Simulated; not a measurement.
# S8Dy4Cu4, PBE: a self-consistent calculation at fixed positions

Program: an electronic-structure code (development build), plane waves with its own PAW datasets. The cell matches entry 7221516 of the Crystallography Open Database, at 1.048 times its volume per atom.

## Input

Lengths are in Å, energies in eV and positions fractional. Keys for the starting density, mixing and convergence are left out.

```yaml
crystal:
  lattice:
    - [13.638607, 0.0, 0.0]
    - [0.0, 4.04289, 0.0]
    - [0.0, 0.0, 6.374084]
  atoms:
    - { symbol: S, position: [0.2935, 0.25, 0.2308] }
    - { symbol: S, position: [0.2065, 0.75, 0.7308] }
    - { symbol: S, position: [0.7935, 0.25, 0.2692] }
    - { symbol: S, position: [0.7065, 0.75, 0.7692] }
    - { symbol: S, position: [0.4622, 0.25, 0.759] }
    - { symbol: S, position: [0.0378, 0.75, 0.259] }
    - { symbol: S, position: [0.9622, 0.25, 0.741] }
    - { symbol: S, position: [0.5378, 0.75, 0.241] }
    - { symbol: Dy, position: [0.13466, 0.25, 0.49264] }
    - { symbol: Dy, position: [0.36534, 0.75, 0.99264] }
    - { symbol: Dy, position: [0.63466, 0.25, 0.00736] }
    - { symbol: Dy, position: [0.86534, 0.75, 0.50736] }
    - { symbol: Cu, position: [0.4478, 0.25, 0.3885] }
    - { symbol: Cu, position: [0.0522, 0.75, 0.8885] }
    - { symbol: Cu, position: [0.9478, 0.25, 0.1115] }
    - { symbol: Cu, position: [0.5522, 0.75, 0.6115] }
kpoints:
  mp_grid: { grid: [2, 5, 3], shift: [0.0, 0.5, 0.0] }
magnetization:
  spin_polarized: false
scf:
  occupations: { method: fermi_dirac }
  lower_state_search: "off"
hamiltonian:
  pseudopotentials: { kind: paw }
  xc: pbe
basis:
  ecutwfc: 420
```

## Result

- Free energy: -76144.7398 eV per cell, -4759.0462 eV per atom (its zero depends on the PAW datasets)
- Energy extrapolated to zero smearing: -76143.1968 eV per cell
- Valence electrons: 204
- k-points at the start of the run: 12
- Spin: not polarised

Electrons near each atom are the smooth valence density's integral over a sphere (radii in Å: S 1.32, Dy 1.40, Cu 1.40). The spheres may overlap, only waves up to 11 Å⁻¹ are summed, and the values aren't ionic charges.

| Atom | Electrons |
|---|---|
| S 1 | 5.40 |
| S 2 | 5.40 |
| S 3 | 5.40 |
| S 4 | 5.40 |
| S 5 | 5.40 |
| S 6 | 5.40 |
| S 7 | 5.40 |
| S 8 | 5.40 |
| Dy 9 | 17.85 |
| Dy 10 | 17.85 |
| Dy 11 | 17.85 |
| Dy 12 | 17.85 |
| Cu 13 | 18.43 |
| Cu 14 | 18.43 |
| Cu 15 | 18.43 |
| Cu 16 | 18.43 |

Long-wave Fourier components of the smooth valence density, as the integral over the cell of the density times exp(-iG·r), in electrons:

| h k l | d, Å | Re | Im |
|---|---|---|---|
| 2 0 0 | 6.819 | 48.5 | 0.00 |
| 1 0 1 | 5.775 | 3.54 | 0.00 |
| 1 0 -1 | 5.775 | 3.54 | 0.00 |
| 2 0 1 | 4.657 | 24.7 | 0.00 |
| 2 0 -1 | 4.657 | -24.7 | 0.00 |
| 3 0 1 | 3.701 | 74.4 | 0.00 |
| 3 0 -1 | 3.701 | 74.4 | 0.00 |
| 2 1 0 | 3.478 | -4.51 | 0.00 |
| 2 -1 0 | 3.478 | 4.51 | 0.00 |
| 0 1 1 | 3.414 | -42.0 | 0.00 |
| 0 1 -1 | 3.414 | 42.0 | 0.00 |
| 4 0 0 | 3.410 | -24.3 | 0.00 |
| 1 1 1 | 3.312 | 53.5 | 0.00 |
| 1 1 -1 | 3.312 | 53.5 | 0.00 |

This state isn't known to be the ground state. Spin polarisation was switched off, and a magnetic state may lie much lower.
